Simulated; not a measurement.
# Pt4H4S4, a composed functional: a self-consistent calculation at fixed positions

Program: an electronic-structure code (development build), plane waves with its own PAW datasets. The cell is a known structure type with other elements put in, then strained and with its atoms displaced. It was generated, and needn't be a real material.

## Input

Lengths are in Å, energies in eV and positions fractional. Keys for the starting density, mixing and convergence are left out.

```yaml
crystal:
  lattice:
    - [5.535763, -0.101783, -0.072572]
    - [-0.98885, 5.321311, 0.022616]
    - [-0.073723, 0.011334, 5.635141]
  atoms:
    - { symbol: Pt, position: [0.118137, 0.282462, 0.128151] }
    - { symbol: Pt, position: [0.916092, 0.215322, 0.636001] }
    - { symbol: Pt, position: [0.920359, 0.707973, 0.874432] }
    - { symbol: Pt, position: [0.088356, 0.78746, 0.378901] }
    - { symbol: H, position: [0.311499, 0.215564, 0.446295] }
    - { symbol: H, position: [0.673363, 0.326119, 0.974413] }
    - { symbol: H, position: [0.684238, 0.781096, 0.535019] }
    - { symbol: H, position: [0.327823, 0.698374, 0.031903] }
    - { symbol: S, position: [0.553496, 0.018696, 0.237204] }
    - { symbol: S, position: [0.454924, 0.504991, 0.739961] }
    - { symbol: S, position: [0.430897, 0.993986, 0.744808] }
    - { symbol: S, position: [0.556294, 0.517709, 0.284232] }
kpoints:
  mp_grid: { grid: [4, 4, 3], shift: [0.5, 0.5, 0.5] }
magnetization:
  spin_polarized: false
scf:
  occupations: { method: fermi_dirac }
  lower_state_search: "off"
hamiltonian:
  pseudopotentials: { kind: paw }
  xc: { exchange: r2scan, correlation: pbe }
basis:
  ecutwfc: 500
```

## Result

- Free energy: -53813.1581 eV per cell, -4484.4298 eV per atom (its zero depends on the PAW datasets)
- Energy extrapolated to zero smearing: -53813.0199 eV per cell
- Valence electrons: 100
- k-points at the start of the run: 24
- Spin: not polarised

Electrons near each atom are the smooth valence density's integral over a sphere (radii in Å: Pt 1.40, H 0.66, S 1.32). The spheres may overlap, only waves up to 11 Å⁻¹ are summed, and the values aren't ionic charges.

| Atom | Electrons |
|---|---|
| Pt 1 | 16.65 |
| Pt 2 | 16.62 |
| Pt 3 | 16.64 |
| Pt 4 | 16.63 |
| H 5 | 0.48 |
| H 6 | 0.45 |
| H 7 | 0.47 |
| H 8 | 0.45 |
| S 9 | 5.03 |
| S 10 | 5.07 |
| S 11 | 5.03 |
| S 12 | 5.09 |

Long-wave Fourier components of the smooth valence density, as its integral over the cell times exp(-iG·r), in electrons:

| h k l | d, Å | Re | Im |
|---|---|---|---|
| 0 0 1 | 5.634 | -0.77 | 0.81 |
| 1 0 0 | 5.423 | 32.2 | -3.45 |
| 0 1 0 | 5.302 | -0.49 | 0.05 |
| 1 -1 0 | 4.240 | 2.10 | -1.95 |
| 1 0 -1 | 3.957 | 16.4 | -3.22 |
| 0 1 1 | 3.868 | -8.19 | -1.49 |
| 1 0 1 | 3.859 | -16.4 | 0.98 |
| 0 1 -1 | 3.855 | -7.76 | -0.35 |
| 1 1 0 | 3.460 | -1.20 | 0.48 |
| 1 -1 -1 | 3.425 | 9.30 | 2.27 |
| 1 -1 1 | 3.352 | 7.93 | -2.69 |
| 1 1 -1 | 2.967 | -21.9 | -0.45 |
| 1 1 1 | 2.930 | -18.3 | 2.57 |
| 0 0 2 | 2.817 | -8.29 | 0.32 |

This state isn't known to be the ground state.
